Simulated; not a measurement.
# Tl2Au2P2Se5, r2SCAN: a self-consistent calculation at fixed positions

Program: an electronic-structure code (development build), plane waves with its own PAW datasets. The cell is a crystal's, with a point defect. It was generated, and needn't be a real material.

## Input

Lengths are in Å, energies in eV and positions fractional. Keys for the starting density, mixing and convergence are left out.

```yaml
crystal:
  lattice:
    - [6.224469, 3.545674, 0.055163]
    - [6.317005, -3.703699, -0.008623]
    - [-1.965431, -3.663705, -7.133692]
  atoms:
    - { symbol: Tl, position: [0.033007, 0.299062, 0.782316] }
    - { symbol: Tl, position: [0.954097, 0.708062, 0.197015] }
    - { symbol: Au, position: [0.232163, 0.753776, 0.991264] }
    - { symbol: Au, position: [0.76136, 0.245533, 0.004149] }
    - { symbol: P, position: [0.378022, 0.059849, 0.338347] }
    - { symbol: P, position: [0.630748, 0.970617, 0.614482] }
    - { symbol: Se, position: [0.39362, 0.258868, 0.197411] }
    - { symbol: Se, position: [0.561722, 0.835873, 0.814119] }
    - { symbol: Se, position: [0.536102, 0.65947, 0.337686] }
    - { symbol: Se, position: [0.024773, 0.231587, 0.361215] }
    - { symbol: Se, position: [0.501591, 0.299693, 0.709056] }
kpoints:
  mp_grid: { grid: [4, 3, 3], shift: [0.0, 0.5, 0.5] }
magnetization:
  spin_polarized: false
scf:
  occupations: { method: fermi_dirac, width: 0.07 }
  lower_state_search: "off"
hamiltonian:
  pseudopotentials: { kind: paw }
  xc: r2scan
basis:
  ecutwfc: 500
```

## Result

- Free energy: -78151.5529 eV per cell, -7104.6866 eV per atom (its zero depends on the PAW datasets)
- Energy extrapolated to zero smearing: -78151.5429 eV per cell
- Valence electrons: 154
- k-points at the start of the run: 19
- Spin: not polarised

Electrons near each atom are the smooth valence density's integral over a sphere (radii in Å: Tl 1.40, Au 1.40, P 1.39, Se 1.40). The spheres may overlap, only waves up to 11 Å⁻¹ are summed, and the values aren't ionic charges.

| Atom | Electrons |
|---|---|
| Tl 1 | 11.12 |
| Tl 2 | 11.16 |
| Au 3 | 17.66 |
| Au 4 | 17.95 |
| P 5 | 5.49 |
| P 6 | 4.81 |
| Se 7 | 15.37 |
| Se 8 | 15.03 |
| Se 9 | 14.84 |
| Se 10 | 14.99 |
| Se 11 | 15.26 |

Long-wave Fourier components of the smooth valence density, as its integral over the cell times exp(-iG·r), in electrons:

| h k l | d, Å | Re | Im |
|---|---|---|---|
| 0 0 1 | 7.093 | 24.8 | -9.82 |
| 0 1 0 | 6.048 | -1.85 | -18.3 |
| 1 1 0 | 6.025 | 4.81 | -9.72 |
| 1 0 -1 | 5.978 | 15.0 | 12.3 |
| 0 1 1 | 5.496 | 5.87 | 15.2 |
| 1 1 -1 | 5.385 | 24.5 | 14.3 |
| 1 0 0 | 5.334 | -19.6 | -1.18 |
| 1 1 1 | 4.071 | 18.0 | 12.0 |
| 1 0 -2 | 4.063 | 19.8 | -0.92 |
| 0 1 -1 | 4.038 | -1.08 | 0.12 |
| 1 2 0 | 3.661 | -0.13 | -2.97 |
| 1 -1 -1 | 3.623 | -20.1 | 7.73 |
| 2 1 -1 | 3.582 | -9.31 | 6.85 |
| 0 1 2 | 3.566 | -4.52 | 13.4 |

This state isn't known to be the ground state.
